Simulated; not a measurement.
# Na4O4C4N4, a composed functional: a self-consistent calculation at fixed positions

Program: an electronic-structure code (development build), plane waves with its own PAW datasets. The cell is a slab in vacuum. It was generated, and needn't be a real material.

## Input

Lengths are in Å, energies in eV and positions fractional. Keys for the starting density, mixing and convergence are left out.

```yaml
crystal:
  lattice:
    - [5.561763, 0.0, 0.0]
    - [-2.455786, 5.704025, 0.0]
    - [0.0, 0.0, 18.767402]
  atoms:
    - { symbol: Na, position: [0.513244, 0.751666, 0.049789] }
    - { symbol: Na, position: [0.501913, 0.249105, 0.148125] }
    - { symbol: Na, position: [0.493587, 0.761179, 0.235085] }
    - { symbol: Na, position: [0.508075, 0.231289, 0.328208] }
    - { symbol: O, position: [0.724669, 0.138406, 0.045578] }
    - { symbol: O, position: [0.756643, 0.660586, 0.137964] }
    - { symbol: O, position: [0.742449, 0.138645, 0.234909] }
    - { symbol: O, position: [0.7488, 0.644119, 0.324613] }
    - { symbol: C, position: [0.98535, 0.24322, 0.046572] }
    - { symbol: C, position: [0.99449, 0.75538, 0.14248] }
    - { symbol: C, position: [0.97701, 0.252877, 0.240399] }
    - { symbol: C, position: [0.977804, 0.742458, 0.331834] }
    - { symbol: "N", position: [0.237395, 0.317897, 0.045988] }
    - { symbol: "N", position: [0.242394, 0.830072, 0.141231] }
    - { symbol: "N", position: [0.25686, 0.335315, 0.238164] }
    - { symbol: "N", position: [0.205992, 0.824795, 0.331546] }
kpoints:
  mp_grid: { grid: [4, 3, 1], shift: [0.5, 0.0, 0.0] }
magnetization:
  spin_polarized: false
scf:
  occupations: { method: cold, width: 0.112 }
  lower_state_search: "off"
hamiltonian:
  pseudopotentials: { kind: paw }
  xc: { exchange: { pbe: 0.14, rpbe: 0.86 }, correlation: lyp }
basis:
  ecutwfc: 420
```

## Result

- Free energy: -10792.6506 eV per cell, -674.5407 eV per atom (its zero depends on the PAW datasets)
- Energy extrapolated to zero smearing: -10792.6506 eV per cell
- Valence electrons: 96
- k-points at the start of the run: 6
- Spin: not polarised

Electrons near each atom are the smooth valence density's integral over a sphere (radii in Å: Na 1.40, O 0.95, C 1.06, N 1.02). The spheres may overlap, only waves up to 11 Å⁻¹ are summed, and the values aren't ionic charges.

| Atom | Electrons |
|---|---|
| Na 1 | 8.31 |
| Na 2 | 8.35 |
| Na 3 | 8.38 |
| Na 4 | 8.28 |
| O 5 | 5.79 |
| O 6 | 5.99 |
| O 7 | 5.99 |
| O 8 | 6.06 |
| C 9 | 4.70 |
| C 10 | 5.23 |
| C 11 | 4.79 |
| C 12 | 5.80 |
| N 13 | 5.04 |
| N 14 | 5.16 |
| N 15 | 4.83 |
| N 16 | 5.39 |

Long-wave Fourier components of the smooth valence density, as the integral over the cell of the density times exp(-iG·r), in electrons:

| h k l | d, Å | Re | Im |
|---|---|---|---|
| 0 0 1 | 18.767 | 28.2 | -70.1 |
| 0 0 2 | 9.384 | -21.5 | -19.9 |
| 0 0 3 | 6.256 | 10.3 | -3.31 |
| 0 1 0 | 5.704 | 2.49 | 0.70 |
| 0 1 1 | 5.457 | 3.82 | -4.36 |
| 0 1 -1 | 5.457 | -0.23 | -1.83 |
| 1 0 0 | 5.108 | -18.4 | 5.61 |
| 1 0 1 | 4.929 | -2.51 | 15.6 |
| 1 0 -1 | 4.929 | -10.3 | -11.6 |
| 1 -1 0 | 4.885 | -1.33 | -1.42 |
| 0 1 2 | 4.874 | -0.74 | -3.11 |
| 0 1 -2 | 4.874 | 1.64 | -0.76 |
| 1 -1 1 | 4.727 | -6.84 | 15.4 |
| 1 -1 -1 | 4.727 | 7.01 | 13.1 |

This state isn't known to be the ground state.
